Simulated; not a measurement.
# SnO, PBE: a self-consistent calculation at fixed positions

Program: an electronic-structure code (development build), plane waves with its own PAW datasets. The cell is a known structure type with other elements put in, at an estimated volume. It was generated, and needn't be a real material.

## Input

Lengths are in Å, energies in eV and positions fractional. Keys for the starting density, mixing and convergence are left out.

```yaml
crystal:
  lattice:
    - [0.0, 2.421377, 2.421377]
    - [2.421377, 0.0, 2.421377]
    - [2.421377, 2.421377, 0.0]
  atoms:
    - { symbol: Sn, position: [0.0, 0.0, 0.0] }
    - { symbol: O, position: [0.5, 0.5, 0.5] }
kpoints:
  mp_grid: { grid: [6, 6, 6], shift: [0.0, 0.0, 0.0] }
magnetization:
  spin_polarized: false
scf:
  occupations: { method: cold, width: 0.011 }
  lower_state_search: "off"
hamiltonian:
  pseudopotentials: { kind: paw }
  xc: pbe
basis:
  ecutwfc: 420
```

## Result

- Free energy: -6590.5033 eV per cell, -3295.2516 eV per atom (its zero depends on the PAW datasets)
- Energy extrapolated to zero smearing: -6590.5033 eV per cell
- Valence electrons: 20
- k-points at the start of the run: 16
- Spin: not polarised

Electrons near each atom are the smooth valence density's integral over a sphere (radii in Å: Sn 1.40, O 0.95). The spheres may overlap, only waves up to 11 Å⁻¹ are summed, and the values aren't ionic charges.

| Atom | Electrons |
|---|---|
| Sn 1 | 12.19 |
| O 2 | 5.60 |

Long-wave Fourier components of the smooth valence density, as its integral over the cell times exp(-iG·r), in electrons:

| h k l | d, Å | Re | Im |
|---|---|---|---|
| 0 1 0 | 2.796 | 3.39 | 0.00 |
| 1 0 0 | 2.796 | 3.39 | 0.00 |
| 1 1 1 | 2.796 | 3.39 | 0.00 |
| 0 0 1 | 2.796 | 3.39 | 0.00 |
| 0 1 1 | 2.421 | 10.4 | 0.00 |
| 1 0 1 | 2.421 | 10.4 | 0.00 |
| 1 1 0 | 2.421 | 10.4 | 0.00 |
| 1 -1 0 | 1.712 | 6.47 | 0.00 |
| 1 2 1 | 1.712 | 6.47 | 0.00 |
| 2 1 1 | 1.712 | 6.47 | 0.00 |
| 0 1 -1 | 1.712 | 6.47 | 0.00 |
| 1 0 -1 | 1.712 | 6.47 | 0.00 |
| 1 1 2 | 1.712 | 6.47 | 0.00 |
| 0 2 1 | 1.460 | 1.44 | 0.00 |

This state isn't known to be the ground state.
